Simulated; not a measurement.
# Ni2O8S2, PBE +U: a self-consistent calculation at fixed positions

Program: an electronic-structure code (development build), plane waves with its own PAW datasets. The cell matches entry 2310652 of the Crystallography Open Database, at 0.970 times its volume per atom.

## Input

Lengths are in Å, energies in eV and positions fractional. Keys for the starting density, mixing and convergence are left out.

```yaml
crystal:
  lattice:
    - [2.55148738, 3.88142853, 0.0]
    - [2.55148738, -3.88142853, 0.0]
    - [0.0, 0.0, -6.27403571]
  atoms:
    - { symbol: Ni, position: [0.0, 0.0, 0.0] }
    - { symbol: Ni, position: [0.0, 0.0, 0.5] }
    - { symbol: O, position: [0.25, 0.75, 0.98] }
    - { symbol: O, position: [0.75, 0.25, 0.48] }
    - { symbol: O, position: [0.75, 0.25, 0.02] }
    - { symbol: O, position: [0.25, 0.75, 0.52] }
    - { symbol: S, position: [0.35, 0.65, 0.75] }
    - { symbol: S, position: [0.65, 0.35, 0.25] }
    - { symbol: O, position: [0.722, 0.778, 0.75] }
    - { symbol: O, position: [0.278, 0.222, 0.25] }
    - { symbol: O, position: [0.778, 0.722, 0.25] }
    - { symbol: O, position: [0.222, 0.278, 0.75] }
  symmetry: { detect: false, time_reversal: true }
kpoints:
  mp_grid: { grid: [4, 4, 3], shift: [0.0, 0.0, 0.5] }
magnetization:
  spin_polarized: true
scf:
  occupations: { method: fermi_dirac, width: 0.014 }
  lower_state_search: "off"
hamiltonian:
  pseudopotentials: { kind: paw }
  xc: pbe
  hubbard:
    projectors: all-electron-ortho-atomic
    sites: [{ species: Ni, l: d, u: 7.21, j: 0.63 }]
basis:
  ecutwfc: 420
```

## Result

- Free energy: -18011.6710 eV per cell, -1500.9726 eV per atom (its zero depends on the PAW datasets)
- Energy extrapolated to zero smearing: -18011.6710 eV per cell
- Valence electrons: 96
- k-points at the start of the run: 26
- Spin: collinear
- Total spin moment of the cell: about 0.0 μB

Electrons near each atom are the smooth valence density's integral over a sphere (radii in Å: Ni 1.38, O 0.95, S 1.32). The spheres may overlap, only waves up to 11 Å⁻¹ are summed, and the values aren't ionic charges. The spin moments are the program's own, from other spheres that don't overlap.

| Atom | Electrons | Spin moment, μB |
|---|---|---|
| Ni 1 | 17.87 | -1.70 |
| Ni 2 | 17.87 | 1.70 |
| O 3 | 5.73 | -0.01 |
| O 4 | 5.73 | 0.01 |
| O 5 | 5.73 | -0.01 |
| O 6 | 5.73 | 0.01 |
| S 7 | 7.85 | 0.00 |
| S 8 | 7.85 | 0.00 |
| O 9 | 5.85 | 0.00 |
| O 10 | 5.85 | 0.00 |
| O 11 | 5.85 | 0.00 |
| O 12 | 5.85 | 0.00 |

Long-wave Fourier components of the smooth valence density, as its integral over the cell times exp(-iG·r), in electrons:

| h k l | d, Å | Re | Im |
|---|---|---|---|
| 1 0 0 | 4.264 | 26.2 | 0.00 |
| 0 1 0 | 4.264 | 26.2 | 0.00 |
| 1 -1 0 | 3.881 | 26.2 | 0.00 |
| 0 1 1 | 3.527 | -6.99 | 0.00 |
| 0 1 -1 | 3.527 | 6.99 | 0.00 |
| 1 0 1 | 3.527 | 6.99 | 0.00 |
| 1 0 -1 | 3.527 | -6.99 | 0.00 |
| 1 -1 1 | 3.301 | -11.3 | 0.00 |
| 1 -1 -1 | 3.301 | 11.3 | 0.00 |
| 0 0 2 | 3.137 | 22.1 | 0.00 |
| 1 1 0 | 2.551 | 27.5 | 0.00 |
| 1 0 2 | 2.527 | 26.5 | 0.00 |
| 1 0 -2 | 2.527 | 26.5 | 0.00 |
| 0 1 2 | 2.527 | 26.5 | 0.00 |

This state isn't known to be the ground state.
